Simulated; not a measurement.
# IrP, HSE06: a self-consistent calculation at fixed positions

Program: an electronic-structure code (development build), plane waves with its own PAW datasets. The cell is a known structure type with other elements put in, at an estimated volume. It was generated, and needn't be a real material.

## Input

Lengths are in Å, energies in eV and positions fractional. Keys for the starting density, mixing and convergence are left out.

```yaml
crystal:
  lattice:
    - [0.0, 2.732994, 2.732994]
    - [2.732994, 0.0, 2.732994]
    - [2.732994, 2.732994, 0.0]
  atoms:
    - { symbol: Ir, position: [0.0, 0.0, 0.0], spin: 1.0 }
    - { symbol: P, position: [0.25, 0.25, 0.25] }
kpoints:
  mp_grid: { grid: [6, 6, 6], shift: [0, 0, 0] }
magnetization:
  spin_polarized: true
scf:
  occupations: { method: fermi_dirac }
hamiltonian:
  pseudopotentials: { kind: paw }
  xc: hse06
basis:
  ecutwfc: 420
```

## Result

- Free energy: -12693.5241 eV per cell, -6346.7620 eV per atom (its zero depends on the PAW datasets)
- Energy extrapolated to zero smearing: -12693.5064 eV per cell
- Valence electrons: 22
- k-points at the start of the run: 16
- Spin: collinear, with every site's spin moment under 0.01 μB

Electrons near each atom are the smooth valence density's integral over a sphere (radii in Å: Ir 1.40, P 1.39). The spheres may overlap, only waves up to 11 Å⁻¹ are summed, and the values aren't ionic charges.

| Atom | Electrons |
|---|---|
| Ir 1 | 16.05 |
| P 2 | 4.89 |

Long-wave Fourier components of the smooth valence density, as its integral over the cell times exp(-iG·r), in electrons:

| h k l | d, Å | Re | Im |
|---|---|---|---|
| 0 0 1 | 3.156 | 10.4 | -1.88 |
| 0 1 0 | 3.156 | 10.4 | -1.88 |
| 1 0 0 | 3.156 | 10.4 | -1.88 |
| 1 1 1 | 3.156 | 10.4 | 1.88 |
| 0 1 1 | 2.733 | 7.66 | 0.00 |
| 1 0 1 | 2.733 | 7.66 | 0.00 |
| 1 1 0 | 2.733 | 7.66 | 0.00 |
| 1 2 1 | 1.933 | 5.53 | 0.00 |
| 2 1 1 | 1.933 | 5.53 | 0.00 |
| 0 1 -1 | 1.933 | 5.53 | 0.00 |
| 1 0 -1 | 1.933 | 5.53 | 0.00 |
| 1 1 2 | 1.933 | 5.53 | 0.00 |
| 1 -1 0 | 1.933 | 5.53 | 0.00 |
| 0 1 2 | 1.648 | 3.70 | -0.16 |

This state isn't known to be the ground state.
